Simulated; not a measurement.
# Nb4Hf6Ge6, a composed functional: a self-consistent calculation at fixed positions

Program: an electronic-structure code (development build), plane waves with its own PAW datasets. The cell is a known structure type with other elements put in, at an estimated volume. It was generated, and needn't be a real material.

## Input

Lengths are in Å, energies in eV and positions fractional. Keys for the starting density, mixing and convergence are left out.

```yaml
crystal:
  lattice:
    - [3.985023, 6.902258, 0.0]
    - [-3.985023, 6.902258, 0.0]
    - [0.0, 0.0, 5.509943]
  atoms:
    - { symbol: Nb, position: [0.3333, 0.3334, 0.0] }
    - { symbol: Nb, position: [0.6666, 0.6667, 0.5] }
    - { symbol: Nb, position: [0.6667, 0.6666, 0.0] }
    - { symbol: Nb, position: [0.3334, 0.3333, 0.5] }
    - { symbol: Hf, position: [0.244, 0.756, 0.25] }
    - { symbol: Hf, position: [0.244, 0.0, 0.75] }
    - { symbol: Hf, position: [0.0, 0.244, 0.25] }
    - { symbol: Hf, position: [0.756, 0.244, 0.75] }
    - { symbol: Hf, position: [0.756, 0.0, 0.25] }
    - { symbol: Hf, position: [0.0, 0.756, 0.75] }
    - { symbol: Ge, position: [0.61, 0.39, 0.25] }
    - { symbol: Ge, position: [0.61, 0.0, 0.75] }
    - { symbol: Ge, position: [0.0, 0.61, 0.25] }
    - { symbol: Ge, position: [0.39, 0.61, 0.75] }
    - { symbol: Ge, position: [0.39, 0.0, 0.25] }
    - { symbol: Ge, position: [0.0, 0.39, 0.75] }
kpoints:
  mp_grid: { grid: [3, 3, 3], shift: [0.0, 0.0, 0.0] }
magnetization:
  spin_polarized: false
scf:
  occupations: { method: gaussian, width: 0.2114 }
  lower_state_search: "off"
hamiltonian:
  pseudopotentials: { kind: paw }
  xc: { exchange: b88, correlation: pbe }
basis:
  ecutwfc: 420
```

## Result

- Free energy: -138650.4935 eV per cell, -8665.6558 eV per atom (its zero depends on the PAW datasets)
- Energy extrapolated to zero smearing: -138650.3990 eV per cell
- Valence electrons: 292
- k-points at the start of the run: 10
- Spin: not polarised

Electrons near each atom are the smooth valence density's integral over a sphere (radii in Å: Nb 1.40, Hf 1.40, Ge 1.40). The spheres may overlap, only waves up to 11 Å⁻¹ are summed, and the values aren't ionic charges.

| Atom | Electrons |
|---|---|
| Nb 1 | 11.37 |
| Nb 2 | 11.37 |
| Nb 3 | 11.37 |
| Nb 4 | 11.37 |
| Hf 5 | 23.91 |
| Hf 6 | 23.91 |
| Hf 7 | 23.91 |
| Hf 8 | 23.91 |
| Hf 9 | 23.91 |
| Hf 10 | 23.91 |
| Ge 11 | 13.26 |
| Ge 12 | 13.26 |
| Ge 13 | 13.26 |
| Ge 14 | 13.26 |
| Ge 15 | 13.26 |
| Ge 16 | 13.26 |

Long-wave Fourier components of the smooth valence density, as its integral over the cell times exp(-iG·r), in electrons:

| h k l | d, Å | Re | Im |
|---|---|---|---|
| 0 1 0 | 6.902 | 14.5 | 0.00 |
| 1 0 0 | 6.902 | 14.5 | 0.00 |
| 1 1 0 | 6.902 | 14.5 | 0.00 |
| 1 -1 0 | 3.985 | -32.3 | 0.00 |
| 2 1 0 | 3.985 | -32.3 | 0.00 |
| 1 2 0 | 3.985 | -32.3 | 0.00 |
| 0 2 0 | 3.451 | -24.7 | 0.00 |
| 2 0 0 | 3.451 | -24.7 | 0.00 |
| 2 2 0 | 3.451 | -24.7 | 0.00 |
| 1 -1 1 | 3.229 | 24.2 | 0.00 |
| 1 -1 -1 | 3.229 | -24.2 | 0.00 |
| 2 1 1 | 3.229 | -24.2 | 0.00 |
| 2 1 -1 | 3.229 | 24.2 | 0.00 |
| 1 2 1 | 3.229 | 24.2 | 0.00 |

This state isn't known to be the ground state.
